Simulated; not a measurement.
# VO3, a composed functional: a self-consistent calculation at fixed positions

Program: an electronic-structure code (development build), plane waves with its own PAW datasets. The system is an isolated atom, molecule or cluster in a periodic box.

## Input

Lengths are in Å, energies in eV and positions fractional. Keys for the starting density, mixing and convergence are left out.

```yaml
crystal:
  lattice:
    - [12.641867, 0.0, 0.0]
    - [0.0, 12.641867, 0.0]
    - [0.0, 0.0, 12.641867]
  atoms:
    - { symbol: V, position: [0.5, 0.5, 0.5], spin: 2 }
    - { symbol: O, position: [0.5, 0.5, 0.369063103] }
    - { symbol: O, position: [0.5, 0.627823173, 0.54544669] }
    - { symbol: O, position: [0.38927872, 0.436128584, 0.54544669] }
kpoints:
  mp_grid: { grid: [1, 1, 1], shift: [0.0, 0.0, 0.0] }
magnetization:
  spin_polarized: true
scf:
  occupations: { method: gaussian, width: 0.0443 }
hamiltonian:
  pseudopotentials: { kind: paw }
  xc: { exchange: { slater: 0.42, pbe: 0.58 }, correlation: pbe }
basis:
  ecutwfc: 420
```

## Result

- Free energy: -4552.9218 eV per cell, -1138.2304 eV per atom (its zero depends on the PAW datasets)
- Energy extrapolated to zero smearing: -4552.9218 eV per cell
- Valence electrons: 31
- k-points at the start of the run: 1
- Spin: collinear
- Total spin moment of the cell: about 1.0 μB

Electrons near each atom are the smooth valence density's integral over a sphere (radii in Å: V 1.40, O 0.95). The spheres may overlap, only waves up to 11 Å⁻¹ are summed, and the values aren't ionic charges. The spin moments are the program's own, from other spheres that don't overlap.

| Atom | Electrons | Spin moment, μB |
|---|---|---|
| V 1 | 14.13 | -0.13 |
| O 2 | 5.54 | 0.23 |
| O 3 | 5.47 | 0.35 |
| O 4 | 5.47 | 0.35 |

Long-wave Fourier components of the smooth valence density, as its integral over the cell times exp(-iG·r), in electrons:

| h k l | d, Å | Re | Im |
|---|---|---|---|
| 0 0 1 | 12.642 | -27.8 | -1.10 |
| 0 1 0 | 12.642 | -27.9 | 2.10 |
| 1 0 0 | 12.642 | -28.9 | -4.07 |
| 0 1 1 | 8.939 | 24.3 | -0.24 |
| 0 1 -1 | 8.939 | 25.5 | -3.70 |
| 1 0 1 | 8.939 | 26.9 | 5.29 |
| 1 0 -1 | 8.939 | 24.7 | 2.36 |
| 1 1 0 | 8.939 | 24.4 | 1.07 |
| 1 -1 0 | 8.939 | 27.5 | 6.26 |
| 1 1 1 | 7.299 | -22.0 | -3.48 |
| 1 1 -1 | 7.299 | -21.4 | 1.46 |
| 1 -1 1 | 7.299 | -26.3 | -7.50 |
| 1 -1 -1 | 7.299 | -22.9 | -4.27 |
| 0 0 2 | 6.321 | 20.2 | -0.41 |

This state isn't known to be the ground state.
